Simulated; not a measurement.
# CoIC5O5, PBE0: a self-consistent calculation at fixed positions

Program: an electronic-structure code (development build), plane waves with its own PAW datasets. The system is an isolated atom, molecule or cluster in a periodic box.

## Input

Lengths are in Å, energies in eV and positions fractional. Keys for the starting density, mixing and convergence are left out.

```yaml
crystal:
  lattice:
    - [17.861442, 0.0, 0.0]
    - [0.0, 16.245316, 0.0]
    - [0.0, 0.0, 16.592243]
  atoms:
    - { symbol: Co, position: [0.498993936, 0.492612186, 0.502635322] }
    - { symbol: I, position: [0.535071523, 0.389649124, 0.409182431] }
    - { symbol: C, position: [0.602225109, 0.515750625, 0.52364611] }
    - { symbol: O, position: [0.665245401, 0.530049301, 0.537541333] }
    - { symbol: C, position: [0.469444694, 0.580259844, 0.574208807] }
    - { symbol: O, position: [0.448894501, 0.631943142, 0.620331381] }
    - { symbol: C, position: [0.393619988, 0.473738951, 0.475057496] }
    - { symbol: O, position: [0.334754599, 0.45911995, 0.462273415] }
    - { symbol: C, position: [0.496459413, 0.414470005, 0.587589599] }
    - { symbol: O, position: [0.494366509, 0.368056858, 0.639638836] }
    - { symbol: C, position: [0.499880782, 0.573617562, 0.412368225] }
    - { symbol: O, position: [0.503045872, 0.621184546, 0.360361164] }
kpoints:
  mp_grid: { grid: [1, 1, 1], shift: [0, 0, 0] }
magnetization:
  spin_polarized: false
scf:
  occupations: { method: fermi_dirac }
hamiltonian:
  pseudopotentials: { kind: paw }
  xc: pbe0
basis:
  ecutwfc: 420
```

## Result

- Free energy: -16722.4691 eV per cell, -1393.5391 eV per atom (its zero depends on the PAW datasets)
- Valence electrons: 84
- k-points at the start of the run: 1
- Spin: not polarised

Electrons near each atom are the smooth valence density's integral over a sphere (radii in Å: Co 1.39, I 1.40, C 1.06, O 0.95). The spheres may overlap, only waves up to 11 Å⁻¹ are summed, and the values aren't ionic charges.

| Atom | Electrons |
|---|---|
| Co 1 | 18.02 |
| I 2 | 15.17 |
| C 3 | 4.67 |
| O 4 | 5.94 |
| C 5 | 4.52 |
| O 6 | 5.89 |
| C 7 | 5.07 |
| O 8 | 6.09 |
| C 9 | 4.83 |
| O 10 | 5.99 |
| C 11 | 4.72 |
| O 12 | 5.96 |

Long-wave Fourier components of the smooth valence density, as its integral over the cell times exp(-iG·r), in electrons:

| h k l | d, Å | Re | Im |
|---|---|---|---|
| 1 0 0 | 17.861 | -74.6 | 0.74 |
| 0 0 1 | 16.592 | -72.1 | -3.06 |
| 0 1 0 | 16.245 | -71.4 | -6.49 |
| 1 0 1 | 12.156 | 64.0 | 2.20 |
| 1 0 -1 | 12.156 | 62.5 | -3.75 |
| 1 1 0 | 12.018 | 63.5 | 5.38 |
| 1 -1 0 | 12.018 | 61.7 | -6.82 |
| 0 1 1 | 11.608 | 60.6 | 8.60 |
| 0 1 -1 | 11.608 | 64.3 | 3.20 |
| 1 1 1 | 9.733 | -53.2 | -7.55 |
| 1 1 -1 | 9.733 | -55.8 | -2.10 |
| 1 -1 1 | 9.733 | -55.0 | 3.68 |
| 1 -1 -1 | 9.733 | -53.0 | 8.75 |
| 2 0 0 | 8.931 | 54.0 | -1.40 |

This state isn't known to be the ground state.
